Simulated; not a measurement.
# K2Sb2O7H4, PBE: a self-consistent calculation at fixed positions

Program: an electronic-structure code (development build), plane waves with its own PAW datasets. The cell is a crystal's, with a point defect. It was generated, and needn't be a real material.

## Input

Lengths are in Å, energies in eV and positions fractional. Keys for the starting density, mixing and convergence are left out.

```yaml
crystal:
  lattice:
    - [-3.862383, 3.886204, 3.634431]
    - [3.859329, -3.87493, 3.619158]
    - [3.829817, 3.842364, -3.622413]
  atoms:
    - { symbol: K, position: [0.514411, 0.509767, 0.012717] }
    - { symbol: K, position: [0.259369, 0.752657, 0.500631] }
    - { symbol: Sb, position: [0.016696, 0.016676, 0.008511] }
    - { symbol: Sb, position: [0.755148, 0.243964, 0.500576] }
    - { symbol: O, position: [0.233571, 0.289742, 0.220521] }
    - { symbol: O, position: [0.715616, 0.930705, 0.929723] }
    - { symbol: O, position: [0.050904, 0.995806, 0.783487] }
    - { symbol: O, position: [0.019531, 0.776411, 0.073151] }
    - { symbol: O, position: [0.525111, 0.246771, 0.560467] }
    - { symbol: O, position: [0.03936, 0.45945, 0.723058] }
    - { symbol: O, position: [0.664008, 0.953422, 0.436499] }
    - { symbol: H, position: [0.382429, 0.274295, 0.38293] }
    - { symbol: H, position: [0.744714, 0.12152, 0.097657] }
    - { symbol: H, position: [0.881871, 0.983772, 0.607239] }
    - { symbol: H, position: [0.01523, 0.607701, 0.896687] }
kpoints:
  mp_grid: { grid: [4, 4, 4], shift: [0.0, 0.5, 0.0] }
magnetization:
  spin_polarized: false
scf:
  occupations: { method: fermi_dirac }
  lower_state_search: "off"
hamiltonian:
  pseudopotentials: { kind: paw }
  xc: pbe
total_charge: -1
basis:
  ecutwfc: 420
```

## Result

- Free energy: -20056.8071 eV per cell, -1337.1205 eV per atom (its zero depends on the PAW datasets)
- Energy extrapolated to zero smearing: -20056.7614 eV per cell
- Valence electrons: 95
- k-points at the start of the run: 32
- Spin: not polarised

Electrons near each atom are the smooth valence density's integral over a sphere (radii in Å: K 1.40, Sb 1.40, O 0.95, H 0.66). The spheres may overlap, only waves up to 11 Å⁻¹ are summed, and the values aren't ionic charges.

| Atom | Electrons |
|---|---|
| K 1 | 7.85 |
| K 2 | 7.85 |
| Sb 3 | 17.51 |
| Sb 4 | 16.20 |
| O 5 | 6.15 |
| O 6 | 5.94 |
| O 7 | 6.22 |
| O 8 | 5.88 |
| O 9 | 5.95 |
| O 10 | 6.03 |
| O 11 | 6.02 |
| H 12 | 0.67 |
| H 13 | 0.61 |
| H 14 | 0.62 |
| H 15 | 0.64 |

Long-wave Fourier components of the smooth valence density, as its integral over the cell times exp(-iG·r), in electrons:

| h k l | d, Å | Re | Im |
|---|---|---|---|
| 1 -1 0 | 5.474 | 4.52 | 3.56 |
| 0 0 1 | 5.428 | 0.93 | 3.98 |
| 1 0 0 | 5.297 | 12.7 | 6.97 |
| 0 1 -1 | 5.281 | 7.19 | 13.6 |
| 1 0 -1 | 5.278 | 21.0 | -14.2 |
| 0 1 0 | 5.274 | 16.2 | -9.36 |
| 1 -1 1 | 3.864 | 37.7 | -6.29 |
| 1 -1 -1 | 3.845 | 36.8 | 3.41 |
| 1 1 -1 | 3.627 | -0.12 | -5.75 |
| 2 -1 0 | 3.130 | -2.40 | -11.9 |
| 1 -2 1 | 3.122 | 5.95 | 19.9 |
| 2 -1 -1 | 3.121 | 12.7 | -3.13 |
| 1 -2 0 | 3.116 | 11.4 | 3.51 |
| 1 0 1 | 3.112 | 11.4 | 0.20 |

This state isn't known to be the ground state.
